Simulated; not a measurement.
# Yb2Br4, BLYP: a self-consistent calculation at fixed positions

Program: an electronic-structure code (development build), plane waves with its own PAW datasets. The cell matches entry 1534245 of the Crystallography Open Database, at 1.042 times its volume per atom.

## Input

Lengths are in Å, energies in eV and positions fractional. Keys for the starting density, mixing and convergence are left out.

```yaml
crystal:
  lattice:
    - [6.721943, 0.0, 0.0]
    - [0.0, 7.026103, 0.0]
    - [0.0, 0.0, 4.430602]
  atoms:
    - { symbol: Yb, position: [0.0, 0.0, 0.0] }
    - { symbol: Yb, position: [0.5, 0.5, 0.5] }
    - { symbol: Br, position: [0.2636, 0.3417, 0.0] }
    - { symbol: Br, position: [0.7364, 0.6583, 0.0] }
    - { symbol: Br, position: [0.7636, 0.1583, 0.5] }
    - { symbol: Br, position: [0.2364, 0.8417, 0.5] }
kpoints:
  mp_grid: { grid: [3, 3, 4], shift: [0.0, 0.5, 0.0] }
magnetization:
  spin_polarized: false
scf:
  occupations: { method: fermi_dirac }
  lower_state_search: "off"
hamiltonian:
  pseudopotentials: { kind: paw }
  xc: blyp
basis:
  ecutwfc: 420
```

## Result

- Free energy: -38827.7612 eV per cell, -6471.2935 eV per atom (its zero depends on the PAW datasets)
- Energy extrapolated to zero smearing: -38827.7526 eV per cell
- Valence electrons: 76
- k-points at the start of the run: 12
- Spin: not polarised

Electrons near each atom are the smooth valence density's integral over a sphere (radii in Å: Yb 1.40, Br 1.40). The spheres may overlap, only waves up to 11 Å⁻¹ are summed, and the values aren't ionic charges.

| Atom | Electrons |
|---|---|
| Yb 1 | 22.03 |
| Yb 2 | 22.03 |
| Br 3 | 6.13 |
| Br 4 | 6.13 |
| Br 5 | 6.13 |
| Br 6 | 6.13 |

Long-wave Fourier components of the smooth valence density, as its integral over the cell times exp(-iG·r), in electrons:

| h k l | d, Å | Re | Im |
|---|---|---|---|
| 1 1 0 | 4.857 | 41.1 | 0.00 |
| 1 -1 0 | 4.857 | 41.1 | 0.00 |
| 0 1 1 | 3.748 | 28.0 | 0.00 |
| 0 1 -1 | 3.748 | 28.0 | 0.00 |
| 1 0 1 | 3.699 | 35.2 | 0.00 |
| 1 0 -1 | 3.699 | 35.2 | 0.00 |
| 0 2 0 | 3.513 | 29.9 | 0.00 |
| 2 0 0 | 3.361 | 21.4 | 0.00 |
| 1 1 1 | 3.273 | -11.3 | 0.00 |
| 1 1 -1 | 3.273 | -11.3 | 0.00 |
| 1 -1 1 | 3.273 | 11.3 | 0.00 |
| 1 -1 -1 | 3.273 | 11.3 | 0.00 |
| 1 2 0 | 3.114 | 11.3 | 0.00 |
| 1 -2 0 | 3.114 | -11.3 | 0.00 |

This state isn't known to be the ground state.
